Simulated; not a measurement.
# Cr2MnF10, PBE: a self-consistent calculation at fixed positions

Program: an electronic-structure code (development build), plane waves with its own PAW datasets. The cell is a crystal's, with a point defect. It was generated, and needn't be a real material.

## Input

Lengths are in Å, energies in eV and positions fractional. Keys for the starting density, mixing and convergence are left out.

```yaml
crystal:
  lattice:
    - [4.633651, 3.239423, 0.020819]
    - [4.555188, -3.128968, 0.034121]
    - [3.250858, 0.053665, -6.626141]
  atoms:
    - { symbol: Cr, position: [0.979647, 0.995216, 0.999876], spin: 3.0 }
    - { symbol: Cr, position: [0.983459, 0.007163, 0.514363], spin: 3.0 }
    - { symbol: Mn, position: [0.525792, 0.497082, 0.236476], spin: 4.5 }
    - { symbol: F, position: [0.928309, 0.083043, 0.736012], spin: 0.0 }
    - { symbol: F, position: [0.096088, 0.934381, 0.206912], spin: 0.0 }
    - { symbol: F, position: [0.705815, 0.334528, 0.015474], spin: 0.0 }
    - { symbol: F, position: [0.700627, 0.3036, 0.457627], spin: 0.0 }
    - { symbol: F, position: [0.278188, 0.701594, 0.958635], spin: 0.0 }
    - { symbol: F, position: [0.298767, 0.725648, 0.553879], spin: 0.0 }
    - { symbol: F, position: [0.297301, 0.226677, 0.849523], spin: 0.0 }
    - { symbol: F, position: [0.80654, 0.714978, 0.616937], spin: 0.0 }
    - { symbol: F, position: [0.720084, 0.793595, 0.123926], spin: 0.0 }
    - { symbol: F, position: [0.222328, 0.283382, 0.358177], spin: 0.0 }
kpoints:
  mp_grid: { grid: [4, 4, 3], shift: [0.0, 0.5, 0.0] }
magnetization:
  spin_polarized: true
scf:
  occupations: { method: gaussian, width: 0.1124 }
hamiltonian:
  pseudopotentials: { kind: paw }
  xc: pbe
total_charge: 1
basis:
  ecutwfc: 420
```

## Result

- Free energy: -18739.1798 eV per cell, -1441.4754 eV per atom (its zero depends on the PAW datasets)
- Energy extrapolated to zero smearing: -18739.1389 eV per cell
- Valence electrons: 112
- k-points at the start of the run: 24
- Spin: collinear
- Total spin moment of the cell: about 8.0 μB

Electrons near each atom are the smooth valence density's integral over a sphere (radii in Å: Cr 1.40, Mn 1.40, F 0.96). The spheres may overlap, only waves up to 11 Å⁻¹ are summed, and the values aren't ionic charges. The spin moments are the program's own, from other spheres that don't overlap.

| Atom | Electrons | Spin moment, μB |
|---|---|---|
| Cr 1 | 14.00 | 1.76 |
| Cr 2 | 13.92 | 1.59 |
| Mn 3 | 13.91 | 3.62 |
| F 4 | 6.75 | 0.03 |
| F 5 | 6.71 | 0.03 |
| F 6 | 6.66 | 0.02 |
| F 7 | 6.67 | 0.02 |
| F 8 | 6.57 | -0.06 |
| F 9 | 6.54 | -0.09 |
| F 10 | 6.42 | -0.43 |
| F 11 | 6.50 | -0.12 |
| F 12 | 6.66 | 0.01 |
| F 13 | 6.60 | -0.01 |

Long-wave Fourier components of the smooth valence density, as its integral over the cell times exp(-iG·r), in electrons:

| h k l | d, Å | Re | Im |
|---|---|---|---|
| 0 0 1 | 6.645 | 2.24 | -10.3 |
| 1 0 0 | 5.095 | 14.9 | 3.38 |
| 0 1 0 | 4.997 | 13.3 | -0.34 |
| 1 0 1 | 4.707 | -1.59 | 12.8 |
| 0 1 1 | 4.609 | 1.59 | 14.6 |
| 1 1 1 | 4.497 | -0.60 | -7.91 |
| 1 1 0 | 4.136 | 44.4 | -0.31 |
| 1 0 -1 | 3.599 | -4.98 | -12.5 |
| 0 1 -1 | 3.574 | 1.56 | -9.63 |
| 1 1 2 | 3.415 | 18.7 | -2.89 |
| 0 0 2 | 3.323 | 15.7 | -6.87 |
| 1 0 2 | 3.210 | 33.4 | 0.47 |
| 1 -1 0 | 3.183 | 36.6 | -3.04 |
| 0 1 2 | 3.172 | 37.6 | -0.75 |

This state isn't known to be the ground state.
